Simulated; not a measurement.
# Ag2Ga2Se4, PBE: a self-consistent calculation at fixed positions

Program: an electronic-structure code (development build), plane waves with its own PAW datasets. The cell is a slab in vacuum. It was generated, and needn't be a real material.

## Input

Lengths are in Å, energies in eV and positions fractional. Keys for the starting density, mixing and convergence are left out.

```yaml
crystal:
  lattice:
    - [5.735983, 0.0, 0.0]
    - [0.063792, 6.049528, 0.0]
    - [0.0, 0.0, 13.440077]
  atoms:
    - { symbol: Ag, position: [0.100525, 0.056677, 0.072239] }
    - { symbol: Ag, position: [0.071019, 0.555329, 0.259051] }
    - { symbol: Ga, position: [0.553007, 0.534263, 0.038749] }
    - { symbol: Ga, position: [0.537308, 0.050755, 0.272477] }
    - { symbol: Se, position: [0.840866, 0.834617, 0.371889] }
    - { symbol: Se, position: [0.800581, 0.308188, 0.167371] }
    - { symbol: Se, position: [0.299086, 0.282049, 0.370705] }
    - { symbol: Se, position: [0.328324, 0.815848, 0.146789] }
kpoints:
  mp_grid: { grid: [3, 3, 1], shift: [0.5, 0.5, 0.0] }
magnetization:
  spin_polarized: false
scf:
  occupations: { method: gaussian, width: 0.2334 }
  lower_state_search: "off"
hamiltonian:
  pseudopotentials: { kind: paw }
  xc: pbe
basis:
  ecutwfc: 420
```

## Result

- Free energy: -44622.4931 eV per cell, -5577.8116 eV per atom (its zero depends on the PAW datasets)
- Energy extrapolated to zero smearing: -44622.3871 eV per cell
- Valence electrons: 128
- k-points at the start of the run: 5
- Spin: not polarised

Electrons near each atom are the smooth valence density's integral over a sphere (radii in Å: Ag 1.40, Ga 1.40, Se 1.40). The spheres may overlap, only waves up to 11 Å⁻¹ are summed, and the values aren't ionic charges.

| Atom | Electrons |
|---|---|
| Ag 1 | 18.19 |
| Ag 2 | 18.10 |
| Ga 3 | 11.69 |
| Ga 4 | 12.00 |
| Se 5 | 14.78 |
| Se 6 | 15.05 |
| Se 7 | 14.87 |
| Se 8 | 15.32 |

Long-wave Fourier components of the smooth valence density, as its integral over the cell times exp(-iG·r), in electrons:

| h k l | d, Å | Re | Im |
|---|---|---|---|
| 0 0 1 | 13.440 | 21.6 | -90.9 |
| 0 0 2 | 6.720 | -20.2 | -11.4 |
| 0 1 0 | 6.050 | 4.69 | -3.25 |
| 1 0 0 | 5.736 | 7.73 | -11.3 |
| 0 1 1 | 5.516 | -1.77 | -2.81 |
| 0 1 -1 | 5.516 | 2.73 | 2.17 |
| 1 0 1 | 5.275 | -9.18 | -13.1 |
| 1 0 -1 | 5.275 | 5.45 | 3.20 |
| 0 1 2 | 4.496 | 5.11 | -2.62 |
| 0 1 -2 | 4.496 | 5.74 | 2.38 |
| 0 0 3 | 4.480 | 12.5 | -19.3 |
| 1 0 2 | 4.363 | -10.1 | -2.18 |
| 1 0 -2 | 4.363 | -1.29 | -0.29 |
| 1 1 0 | 4.184 | -1.24 | -2.38 |

This state isn't known to be the ground state.
